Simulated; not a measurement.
# Ba2Y2Ag2Pt6, PBE: a self-consistent calculation at fixed positions

Program: an electronic-structure code (development build), plane waves with its own PAW datasets. The cell is a known structure type with other elements put in, at an estimated volume. It was generated, and needn't be a real material.

## Input

Lengths are in Å, energies in eV and positions fractional. Keys for the starting density, mixing and convergence are left out.

```yaml
crystal:
  lattice:
    - [4.031631, 0.0, 0.0]
    - [2.015815, -6.688619, 0.0]
    - [0.0, 0.0, -10.207617]
  atoms:
    - { symbol: Ba, position: [0.75483, 0.49034, 0.75] }
    - { symbol: Ba, position: [0.24517, 0.50966, 0.25] }
    - { symbol: "Y", position: [0.0, 0.0, 0.0] }
    - { symbol: "Y", position: [0.0, 0.0, 0.5] }
    - { symbol: Ag, position: [0.46833, 0.06334, 0.75] }
    - { symbol: Ag, position: [0.53167, 0.93666, 0.25] }
    - { symbol: Pt, position: [0.36053, 0.27894, 0.94967] }
    - { symbol: Pt, position: [0.63947, 0.72106, 0.44967] }
    - { symbol: Pt, position: [0.63947, 0.72106, 0.05033] }
    - { symbol: Pt, position: [0.36053, 0.27894, 0.55033] }
    - { symbol: Pt, position: [0.07954, 0.84092, 0.75] }
    - { symbol: Pt, position: [0.92046, 0.15908, 0.25] }
kpoints:
  mp_grid: { grid: [5, 3, 2], shift: [0.5, 0.0, 0.5] }
magnetization:
  spin_polarized: false
scf:
  occupations: { method: methfessel_paxton, width: 0.0305 }
  lower_state_search: "off"
hamiltonian:
  pseudopotentials: { kind: paw }
  xc: pbe
basis:
  ecutwfc: 420
```

## Result

- Free energy: -109919.0830 eV per cell, -9159.9236 eV per atom (its zero depends on the PAW datasets)
- Energy extrapolated to zero smearing: -109919.0830 eV per cell
- Valence electrons: 188
- k-points at the start of the run: 8
- Spin: not polarised

Electrons near each atom are the smooth valence density's integral over a sphere (radii in Å: Ba 1.40, Y 1.40, Ag 1.40, Pt 1.40). The spheres may overlap, only waves up to 11 Å⁻¹ are summed, and the values aren't ionic charges.

| Atom | Electrons |
|---|---|
| Ba 1 | 7.45 |
| Ba 2 | 7.45 |
| Y 3 | 9.06 |
| Y 4 | 9.06 |
| Ag 5 | 18.50 |
| Ag 6 | 18.50 |
| Pt 7 | 17.03 |
| Pt 8 | 17.03 |
| Pt 9 | 17.03 |
| Pt 10 | 17.03 |
| Pt 11 | 17.15 |
| Pt 12 | 17.15 |

Long-wave Fourier components of the smooth valence density, as its integral over the cell times exp(-iG·r), in electrons:

| h k l | d, Å | Re | Im |
|---|---|---|---|
| 0 1 0 | 6.689 | 40.6 | 0.00 |
| 0 1 1 | 5.595 | 6.73 | 0.00 |
| 0 1 -1 | 5.595 | -6.73 | 0.00 |
| 0 0 2 | 5.104 | -11.0 | 0.00 |
| 0 1 2 | 4.058 | -25.6 | 0.00 |
| 0 1 -2 | 4.058 | -25.6 | 0.00 |
| 1 0 0 | 3.860 | -25.7 | 0.00 |
| 1 1 0 | 3.860 | -25.7 | 0.00 |
| 1 0 1 | 3.611 | 20.7 | 0.00 |
| 1 0 -1 | 3.611 | -20.7 | 0.00 |
| 1 1 1 | 3.611 | -20.7 | 0.00 |
| 1 1 -1 | 3.611 | 20.7 | 0.00 |
| 0 2 0 | 3.344 | -15.9 | 0.00 |
| 0 2 1 | 3.178 | -8.15 | 0.00 |

This state isn't known to be the ground state.
